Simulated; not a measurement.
# Sb3Mn6Na9O18, a composed functional: a self-consistent calculation at fixed positions

Program: an electronic-structure code (development build), plane waves with its own PAW datasets. The cell is a slab in vacuum. It was generated, and needn't be a real material.

## Input

Lengths are in Å, energies in eV and positions fractional. Keys for the starting density, mixing and convergence are left out.

```yaml
crystal:
  lattice:
    - [5.45524, 0.0, 0.0]
    - [-2.709362, -4.67319, 0.0]
    - [0.0, 0.0, 31.41001599]
  atoms:
    - { symbol: Sb, position: [0.134167, 0.141584, 0.30870876] }
    - { symbol: Sb, position: [0.487495, 0.523576, 0.47555361] }
    - { symbol: Sb, position: [0.866453, 0.915241, 0.64480717] }
    - { symbol: Mn, position: [0.463571, 0.816181, 0.30789549] }
    - { symbol: Mn, position: [0.83596, 0.193061, 0.47335516] }
    - { symbol: Mn, position: [0.210734, 0.59251, 0.64114582] }
    - { symbol: Mn, position: [0.792478, 0.482114, 0.30786849] }
    - { symbol: Mn, position: [0.186199, 0.876914, 0.47612961] }
    - { symbol: Mn, position: [0.532272, 0.240578, 0.64324118] }
    - { symbol: Na, position: [0.817991, 0.842557, 0.39177364] }
    - { symbol: Na, position: [0.194279, 0.222559, 0.55988421] }
    - { symbol: Na, position: [0.556177, 0.607301, 0.72658424] }
    - { symbol: Na, position: [0.493787, 0.171589, 0.39033446] }
    - { symbol: Na, position: [0.854096, 0.534947, 0.55983676] }
    - { symbol: Na, position: [0.22999, 0.923016, 0.72938568] }
    - { symbol: Na, position: [0.144535, 0.517252, 0.39248873] }
    - { symbol: Na, position: [0.508164, 0.869633, 0.55852194] }
    - { symbol: Na, position: [0.892525, 0.288281, 0.72613097] }
    - { symbol: O, position: [0.145196, 0.846912, 0.34128704] }
    - { symbol: O, position: [0.512177, 0.231508, 0.50944834] }
    - { symbol: O, position: [0.878849, 0.62154, 0.6798359] }
    - { symbol: O, position: [0.400161, 0.096756, 0.27106432] }
    - { symbol: O, position: [0.790844, 0.491407, 0.43733643] }
    - { symbol: O, position: [0.159374, 0.880653, 0.60966472] }
    - { symbol: O, position: [0.119276, 0.418955, 0.27061432] }
    - { symbol: O, position: [0.464922, 0.794894, 0.4394187] }
    - { symbol: O, position: [0.842787, 0.185503, 0.60844563] }
    - { symbol: O, position: [0.8369, 0.151892, 0.34348958] }
    - { symbol: O, position: [0.196328, 0.544332, 0.50989998] }
    - { symbol: O, position: [0.56882, 0.922259, 0.678778] }
    - { symbol: O, position: [0.803067, 0.808401, 0.27155604] }
    - { symbol: O, position: [0.190735, 0.183552, 0.44557469] }
    - { symbol: O, position: [0.547733, 0.575775, 0.61033808] }
    - { symbol: O, position: [0.439842, 0.448843, 0.33905178] }
    - { symbol: O, position: [0.809459, 0.834403, 0.51113624] }
    - { symbol: O, position: [0.172606, 0.208864, 0.67887536] }
kpoints:
  mp_grid: { grid: [4, 4, 1], shift: [0.0, 0.0, 0.0] }
magnetization:
  spin_polarized: false
scf:
  occupations: { method: fermi_dirac }
  lower_state_search: "off"
hamiltonian:
  pseudopotentials: { kind: paw }
  xc: { exchange: { pbe: 0.37, slater: 0.63 }, correlation: pbe }
efield:
  axis: 3
  dipole_correction: true
basis:
  ecutwfc: 420
```

## Result

- Free energy: -65316.0339 eV per cell, -1814.3343 eV per atom (its zero depends on the PAW datasets)
- Energy extrapolated to zero smearing: -65315.4049 eV per cell
- Valence electrons: 324
- k-points at the start of the run: 10
- Spin: not polarised

Electrons near each atom are the smooth valence density's integral over a sphere (radii in Å: Sb 1.40, Mn 1.40, Na 1.40, O 0.95). The spheres may overlap, only waves up to 11 Å⁻¹ are summed, and the values aren't ionic charges.

| Atom | Electrons |
|---|---|
| Sb 1 | 14.25 |
| Sb 2 | 14.14 |
| Sb 3 | 14.23 |
| Mn 4 | 14.39 |
| Mn 5 | 14.45 |
| Mn 6 | 14.53 |
| Mn 7 | 14.32 |
| Mn 8 | 14.75 |
| Mn 9 | 14.52 |
| Na 10 | 8.55 |
| Na 11 | 8.51 |
| Na 12 | 8.45 |
| Na 13 | 8.56 |
| Na 14 | 8.52 |
| Na 15 | 8.39 |
| Na 16 | 8.55 |
| Na 17 | 8.55 |
| Na 18 | 8.43 |
| O 19 | 5.70 |
| O 20 | 5.67 |
| O 21 | 5.66 |
| O 22 | 5.52 |
| O 23 | 5.60 |
| O 24 | 5.66 |
| O 25 | 5.51 |
| O 26 | 5.70 |
| O 27 | 5.69 |
| O 28 | 5.66 |
| O 29 | 5.67 |
| O 30 | 5.68 |
| O 31 | 5.47 |
| O 32 | 5.71 |
| O 33 | 5.64 |
| O 34 | 5.71 |
| O 35 | 5.62 |
| O 36 | 5.66 |

Long-wave Fourier components of the smooth valence density, as its integral over the cell times exp(-iG·r), in electrons:

| h k l | d, Å | Re | Im |
|---|---|---|---|
| 0 0 1 | 31.410 | -206 | -4.98 |
| 0 0 2 | 15.705 | -2.84 | -0.24 |
| 0 0 3 | 10.470 | 74.5 | 8.00 |
| 0 0 4 | 7.853 | 2.91 | 1.67 |
| 0 0 5 | 6.282 | -66.6 | -32.0 |
| 0 0 6 | 5.235 | 39.4 | 55.1 |
| 1 0 0 | 4.719 | -2.17 | -3.59 |
| 1 -1 0 | 4.703 | 2.02 | -0.75 |
| 0 1 0 | 4.673 | 2.91 | 1.74 |
| 1 0 1 | 4.667 | -0.17 | 2.22 |
| 1 0 -1 | 4.667 | 6.07 | 2.54 |
| 1 -1 1 | 4.652 | -1.64 | -2.17 |
| 1 -1 -1 | 4.652 | 0.11 | 1.83 |
| 0 1 1 | 4.622 | -4.06 | -0.96 |

This state isn't known to be the ground state.
